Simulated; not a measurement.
# Pd4Cl8, PBE: a self-consistent calculation at fixed positions

Program: an electronic-structure code (development build), plane waves with its own PAW datasets. The cell is disordered. It was generated, and needn't be a real material.

## Input

Lengths are in Å, energies in eV and positions fractional. Keys for the starting density, mixing and convergence are left out.

```yaml
crystal:
  lattice:
    - [7.383578, -0.577445, -0.618633]
    - [-0.480082, 6.067205, 1.056868]
    - [0.118875, 0.62484, 6.575493]
  atoms:
    - { symbol: Pd, position: [0.261935, 0.465992, 0.89587] }
    - { symbol: Pd, position: [0.606108, 0.854755, 0.719619] }
    - { symbol: Pd, position: [0.660116, 0.341612, 0.810507] }
    - { symbol: Pd, position: [0.575236, 0.895666, 0.196595] }
    - { symbol: Cl, position: [0.599133, 0.405685, 0.232558] }
    - { symbol: Cl, position: [0.264003, 0.794507, 0.472769] }
    - { symbol: Cl, position: [0.25577, 0.401235, 0.35744] }
    - { symbol: Cl, position: [0.960599, 0.211529, 0.615459] }
    - { symbol: Cl, position: [0.934987, 0.269453, 0.163995] }
    - { symbol: Cl, position: [0.961851, 0.725611, 0.86697] }
    - { symbol: Cl, position: [0.918222, 0.853132, 0.441013] }
    - { symbol: Cl, position: [0.291543, 0.082564, 0.724261] }
kpoints:
  mp_grid: { grid: [3, 3, 3], shift: [0.0, 0.0, 0.5] }
magnetization:
  spin_polarized: false
scf:
  occupations: { method: fermi_dirac }
  lower_state_search: "off"
hamiltonian:
  pseudopotentials: { kind: paw }
  xc: pbe
basis:
  ecutwfc: 420
```

## Result

- Free energy: -36519.4804 eV per cell, -3043.2900 eV per atom (its zero depends on the PAW datasets)
- Energy extrapolated to zero smearing: -36519.1097 eV per cell
- Valence electrons: 128
- k-points at the start of the run: 14
- Spin: not polarised

Electrons near each atom are the smooth valence density's integral over a sphere (radii in Å: Pd 1.40, Cl 1.28). The spheres may overlap, only waves up to 11 Å⁻¹ are summed, and the values aren't ionic charges.

| Atom | Electrons |
|---|---|
| Pd 1 | 16.72 |
| Pd 2 | 16.77 |
| Pd 3 | 16.75 |
| Pd 4 | 16.73 |
| Cl 5 | 5.99 |
| Cl 6 | 6.01 |
| Cl 7 | 5.99 |
| Cl 8 | 6.02 |
| Cl 9 | 5.98 |
| Cl 10 | 6.01 |
| Cl 11 | 5.99 |
| Cl 12 | 6.01 |

Long-wave Fourier components of the smooth valence density, as its integral over the cell times exp(-iG·r), in electrons:

| h k l | d, Å | Re | Im |
|---|---|---|---|
| 1 0 0 | 7.323 | -22.0 | 9.04 |
| 0 0 1 | 6.373 | 8.19 | 20.8 |
| 0 1 0 | 5.890 | -1.47 | 0.58 |
| 0 1 1 | 5.005 | -12.2 | -15.7 |
| 1 -1 0 | 4.981 | -4.44 | 24.9 |
| 1 0 -1 | 4.880 | -6.65 | 4.09 |
| 1 0 1 | 4.738 | -9.02 | -0.99 |
| 1 -1 -1 | 4.467 | -11.7 | 1.71 |
| 1 1 0 | 4.278 | -9.77 | 6.93 |
| 0 1 -1 | 3.864 | -20.4 | -0.81 |
| 1 1 1 | 3.863 | -6.50 | 13.1 |
| 2 0 0 | 3.662 | -5.84 | -23.4 |
| 1 -1 1 | 3.542 | 4.17 | 4.80 |
| 2 -1 0 | 3.351 | 16.6 | -17.1 |

This state isn't known to be the ground state.
